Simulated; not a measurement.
# F6FeScP, PBE: a self-consistent calculation at fixed positions

Program: an electronic-structure code (development build), plane waves with its own PAW datasets. The cell is a crystal's, with a point defect. It was generated, and needn't be a real material.

## Input

Lengths are in Å, energies in eV and positions fractional. Keys for the starting density, mixing and convergence are left out.

```yaml
crystal:
  lattice:
    - [2.873992, 4.885275, 0.087519]
    - [-2.820385, 4.854325, 0.226598]
    - [-0.139442, -3.088005, 4.945096]
  atoms:
    - { symbol: F, position: [0.34949, 0.175553, 0.269361] }
    - { symbol: F, position: [0.746125, 0.343356, 0.274119] }
    - { symbol: F, position: [0.176006, 0.727537, 0.254252] }
    - { symbol: F, position: [0.629244, 0.837014, 0.731042] }
    - { symbol: F, position: [0.250416, 0.642238, 0.716431] }
    - { symbol: F, position: [0.832775, 0.245581, 0.736482] }
    - { symbol: Fe, position: [0.999296, 0.989654, 0.008378] }
    - { symbol: Sc, position: [0.5024, 0.491578, 0.495232] }
    - { symbol: P, position: [0.72007, 0.793655, 0.240493] }
kpoints:
  mp_grid: { grid: [4, 4, 4], shift: [0.5, 0.0, 0.5] }
magnetization:
  spin_polarized: false
scf:
  occupations: { method: fermi_dirac }
  lower_state_search: "off"
hamiltonian:
  pseudopotentials: { kind: paw }
  xc: pbe
basis:
  ecutwfc: 420
```

## Result

- Free energy: -12222.4344 eV per cell, -1358.0483 eV per atom (its zero depends on the PAW datasets)
- Energy extrapolated to zero smearing: -12222.2700 eV per cell
- Valence electrons: 74
- k-points at the start of the run: 32
- Spin: not polarised

Electrons near each atom are the smooth valence density's integral over a sphere (radii in Å: F 0.96, Fe 1.40, Sc 1.40, P 1.39). The spheres may overlap, only waves up to 11 Å⁻¹ are summed, and the values aren't ionic charges.

| Atom | Electrons |
|---|---|
| F 1 | 6.67 |
| F 2 | 6.68 |
| F 3 | 6.71 |
| F 4 | 6.64 |
| F 5 | 6.68 |
| F 6 | 6.68 |
| Fe 7 | 14.94 |
| Sc 8 | 10.17 |
| P 9 | 3.66 |

Long-wave Fourier components of the smooth valence density, as its integral over the cell times exp(-iG·r), in electrons:

| h k l | d, Å | Re | Im |
|---|---|---|---|
| 0 0 1 | 5.037 | 0.83 | -3.97 |
| 0 1 0 | 4.750 | 4.03 | 2.78 |
| 1 0 0 | 4.681 | 2.43 | 2.49 |
| 1 1 -1 | 4.545 | 2.09 | -1.33 |
| 1 1 0 | 4.213 | 26.6 | 2.27 |
| 1 0 -1 | 4.153 | 26.6 | 0.41 |
| 0 1 -1 | 3.969 | 26.5 | 1.63 |
| 0 1 1 | 3.101 | 12.6 | 1.41 |
| 1 0 1 | 2.986 | 12.3 | -0.16 |
| 1 1 -2 | 2.895 | 10.1 | 1.91 |
| 1 -1 0 | 2.845 | 4.12 | 1.43 |
| 2 1 -1 | 2.833 | 5.76 | 0.29 |
| 1 2 -1 | 2.800 | 5.13 | 1.41 |
| 1 1 1 | 2.644 | 5.56 | 0.61 |

This state isn't known to be the ground state.
